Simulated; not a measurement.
# Zn2CaSb2, a composed functional: a self-consistent calculation at fixed positions

Program: an electronic-structure code (development build), plane waves with its own PAW datasets. The cell is disordered. It was generated, and needn't be a real material.

## Input

Lengths are in Å, energies in eV and positions fractional. Keys for the starting density, mixing and convergence are left out.

```yaml
crystal:
  lattice:
    - [4.991399, 0.222845, -0.783489]
    - [0.606472, 5.263147, -0.585302]
    - [0.976841, 0.426131, 4.883956]
  atoms:
    - { symbol: Zn, position: [0.629346, 0.628006, 0.479494] }
    - { symbol: Zn, position: [0.478469, 0.143419, 0.289722] }
    - { symbol: Ca, position: [0.920525, 0.361266, 0.969639] }
    - { symbol: Sb, position: [0.005083, 0.970054, 0.474887] }
    - { symbol: Sb, position: [0.30766, 0.774284, 0.955265] }
kpoints:
  mp_grid: { grid: [4, 4, 4], shift: [0.0, 0.5, 0.5] }
magnetization:
  spin_polarized: false
scf:
  occupations: { method: fermi_dirac }
  lower_state_search: "off"
hamiltonian:
  pseudopotentials: { kind: paw }
  xc: { exchange: { rpbe: 0.58, pbe: 0.42 }, correlation: lda }
basis:
  ecutwfc: 420
```

## Result

- Free energy: -21647.4681 eV per cell, -4329.4936 eV per atom (its zero depends on the PAW datasets)
- Energy extrapolated to zero smearing: -21647.4296 eV per cell
- Valence electrons: 64
- k-points at the start of the run: 32
- Spin: not polarised

Electrons near each atom are the smooth valence density's integral over a sphere (radii in Å: Zn 1.40, Ca 1.40, Sb 1.40). The spheres may overlap, only waves up to 11 Å⁻¹ are summed, and the values aren't ionic charges.

| Atom | Electrons |
|---|---|
| Zn 1 | 11.12 |
| Zn 2 | 11.13 |
| Ca 3 | 8.45 |
| Sb 4 | 13.15 |
| Sb 5 | 13.15 |

Long-wave Fourier components of the smooth valence density, as its integral over the cell times exp(-iG·r), in electrons:

| h k l | d, Å | Re | Im |
|---|---|---|---|
| 0 1 0 | 5.250 | 8.13 | 7.80 |
| 0 0 1 | 4.994 | -5.60 | -8.47 |
| 1 0 0 | 4.976 | -2.87 | -1.89 |
| 1 1 0 | 3.971 | 11.4 | -13.2 |
| 0 1 -1 | 3.634 | 0.30 | 4.90 |
| 1 0 1 | 3.609 | 2.16 | -4.10 |
| 0 1 1 | 3.602 | -15.3 | -8.39 |
| 1 0 -1 | 3.446 | -1.09 | -20.0 |
| 1 -1 0 | 3.335 | -1.25 | -5.64 |
| 1 1 1 | 3.155 | 6.83 | 2.40 |
| 1 1 -1 | 3.063 | -7.69 | -10.7 |
| 1 -1 1 | 2.821 | -36.0 | 5.70 |
| 1 -1 -1 | 2.728 | -19.4 | 8.47 |
| 0 2 0 | 2.625 | -3.07 | -5.29 |

This state isn't known to be the ground state.
